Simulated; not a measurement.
# Re2Ag4I4Se2, revPBE: a self-consistent calculation at fixed positions

Program: an electronic-structure code (development build), plane waves with its own PAW datasets. The cell is a known structure type with other elements put in, then strained and with its atoms displaced. It was generated, and needn't be a real material.

## Input

Lengths are in Å, energies in eV and positions fractional. Keys for the starting density, mixing and convergence are left out.

```yaml
crystal:
  lattice:
    - [0.001062, 7.41326, 0.01642]
    - [6.893811, -3.705646, -0.006353]
    - [-0.001905, -0.015614, -7.056776]
  atoms:
    - { symbol: Re, position: [0.953439, 0.993995, 0.059341] }
    - { symbol: Re, position: [0.010865, 0.980008, 0.571454] }
    - { symbol: Ag, position: [0.453928, 0.634235, 0.225059] }
    - { symbol: Ag, position: [0.538448, 0.383363, 0.715938] }
    - { symbol: Ag, position: [0.823111, 0.334236, 0.208776] }
    - { symbol: Ag, position: [0.192361, 0.658715, 0.743957] }
    - { symbol: I, position: [0.475969, 0.311284, 0.32855] }
    - { symbol: I, position: [0.571954, 0.677484, 0.827323] }
    - { symbol: I, position: [0.176227, 0.686179, 0.361812] }
    - { symbol: I, position: [0.859508, 0.2979, 0.827915] }
    - { symbol: Se, position: [0.798958, 0.046835, 0.360654] }
    - { symbol: Se, position: [0.252346, 0.045004, 0.834251] }
kpoints:
  mp_grid: { grid: [3, 3, 3], shift: [0.0, 0.5, 0.5] }
magnetization:
  spin_polarized: false
scf:
  occupations: { method: fermi_dirac, width: 0.0619 }
  lower_state_search: "off"
hamiltonian:
  pseudopotentials: { kind: paw }
  xc: revpbe
basis:
  ecutwfc: 420
```

## Result

- Free energy: -93154.8859 eV per cell, -7762.9072 eV per atom (its zero depends on the PAW datasets)
- Energy extrapolated to zero smearing: -93154.7868 eV per cell
- Valence electrons: 206
- k-points at the start of the run: 14
- Spin: not polarised

Electrons near each atom are the smooth valence density's integral over a sphere (radii in Å: Re 1.40, Ag 1.40, I 1.40, Se 1.40). The spheres may overlap, only waves up to 11 Å⁻¹ are summed, and the values aren't ionic charges.

| Atom | Electrons |
|---|---|
| Re 1 | 13.17 |
| Re 2 | 13.30 |
| Ag 3 | 18.11 |
| Ag 4 | 18.29 |
| Ag 5 | 18.14 |
| Ag 6 | 17.99 |
| I 7 | 15.15 |
| I 8 | 15.22 |
| I 9 | 15.17 |
| I 10 | 15.09 |
| Se 11 | 15.24 |
| Se 12 | 15.11 |

Long-wave Fourier components of the smooth valence density, as its integral over the cell times exp(-iG·r), in electrons:

| h k l | d, Å | Re | Im |
|---|---|---|---|
| 0 0 1 | 7.057 | -1.59 | 4.53 |
| 0 1 0 | 6.894 | -11.0 | -6.26 |
| 1 0 0 | 6.530 | -1.89 | 3.12 |
| 1 -1 0 | 6.529 | 3.00 | 6.09 |
| 0 1 -1 | 4.933 | 4.63 | -2.58 |
| 0 1 1 | 4.930 | -6.65 | -2.98 |
| 1 0 -1 | 4.803 | -17.6 | 7.43 |
| 1 -1 -1 | 4.801 | -21.5 | -1.82 |
| 1 -1 1 | 4.784 | 25.6 | 14.7 |
| 1 0 1 | 4.783 | 18.6 | 8.38 |
| 1 1 0 | 3.907 | 83.2 | -0.25 |
| 1 -2 0 | 3.906 | 62.2 | -3.11 |
| 2 -1 0 | 3.707 | -55.5 | 14.9 |
| 0 0 2 | 3.528 | -68.2 | 29.9 |

This state isn't known to be the ground state.
